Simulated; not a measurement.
# KIn3Ti2S8, a composed functional: a self-consistent calculation at fixed positions

Program: an electronic-structure code (development build), plane waves with its own PAW datasets. The cell is a known structure type with other elements put in, at an estimated volume. It was generated, and needn't be a real material.

## Input

Lengths are in Å, energies in eV and positions fractional. Keys for the starting density, mixing and convergence are left out.

```yaml
crystal:
  lattice:
    - [3.87194845, 6.70641102, 0.0]
    - [-3.87194845, 6.70641102, 0.0]
    - [0.0, 0.0, 6.23618114]
  atoms:
    - { symbol: K, position: [0.0, 0.0, 0.5] }
    - { symbol: In, position: [0.5, 0.5, 0.0] }
    - { symbol: In, position: [0.0, 0.5, 0.0] }
    - { symbol: In, position: [0.5, 0.0, 0.0] }
    - { symbol: Ti, position: [0.66667, 0.66666, 0.5976] }
    - { symbol: Ti, position: [0.33333, 0.33334, 0.4024] }
    - { symbol: S, position: [0.66667, 0.66666, 0.2346] }
    - { symbol: S, position: [0.33333, 0.33334, 0.7654] }
    - { symbol: S, position: [0.82064, 0.35872, 0.7614] }
    - { symbol: S, position: [0.82064, 0.82064, 0.7614] }
    - { symbol: S, position: [0.35872, 0.82064, 0.7614] }
    - { symbol: S, position: [0.17936, 0.64128, 0.2386] }
    - { symbol: S, position: [0.64128, 0.17936, 0.2386] }
    - { symbol: S, position: [0.17936, 0.17936, 0.2386] }
kpoints:
  mp_grid: { grid: [3, 3, 3], shift: [0.0, 0.0, 0.5] }
magnetization:
  spin_polarized: false
scf:
  occupations: { method: methfessel_paxton, width: 0.0415 }
  lower_state_search: "off"
hamiltonian:
  pseudopotentials: { kind: paw }
  xc: { exchange: b88, correlation: pbe }
basis:
  ecutwfc: 420
```

## Result

- Free energy: -30659.7766 eV per cell, -2189.9840 eV per atom (its zero depends on the PAW datasets)
- Energy extrapolated to zero smearing: -30659.7768 eV per cell
- Valence electrons: 120
- k-points at the start of the run: 7
- Spin: not polarised

Electrons near each atom are the smooth valence density's integral over a sphere (radii in Å: K 1.40, In 1.40, Ti 1.40, S 1.32). The spheres may overlap, only waves up to 11 Å⁻¹ are summed, and the values aren't ionic charges.

| Atom | Electrons |
|---|---|
| K 1 | 7.95 |
| In 2 | 11.45 |
| In 3 | 11.45 |
| In 4 | 11.45 |
| Ti 5 | 11.24 |
| Ti 6 | 11.24 |
| S 7 | 5.45 |
| S 8 | 5.45 |
| S 9 | 5.41 |
| S 10 | 5.41 |
| S 11 | 5.41 |
| S 12 | 5.41 |
| S 13 | 5.41 |
| S 14 | 5.41 |

Long-wave Fourier components of the smooth valence density, as its integral over the cell times exp(-iG·r), in electrons:

| h k l | d, Å | Re | Im |
|---|---|---|---|
| 0 1 0 | 6.706 | -16.9 | 0.00 |
| 1 1 0 | 6.706 | -16.9 | 0.00 |
| 1 0 0 | 6.706 | -16.9 | 0.00 |
| 0 0 1 | 6.236 | 11.9 | 0.00 |
| 0 1 1 | 4.567 | -20.0 | 0.00 |
| 0 1 -1 | 4.567 | 1.53 | 0.00 |
| 1 0 1 | 4.567 | -20.0 | 0.00 |
| 1 0 -1 | 4.567 | 1.53 | 0.00 |
| 1 1 1 | 4.567 | 1.53 | 0.00 |
| 1 1 -1 | 4.567 | -20.0 | 0.00 |
| 1 2 0 | 3.872 | 14.7 | 0.00 |
| 1 -1 0 | 3.872 | 14.7 | 0.00 |
| 2 1 0 | 3.872 | 14.7 | 0.00 |
| 0 2 0 | 3.353 | 9.83 | 0.00 |

This state isn't known to be the ground state.
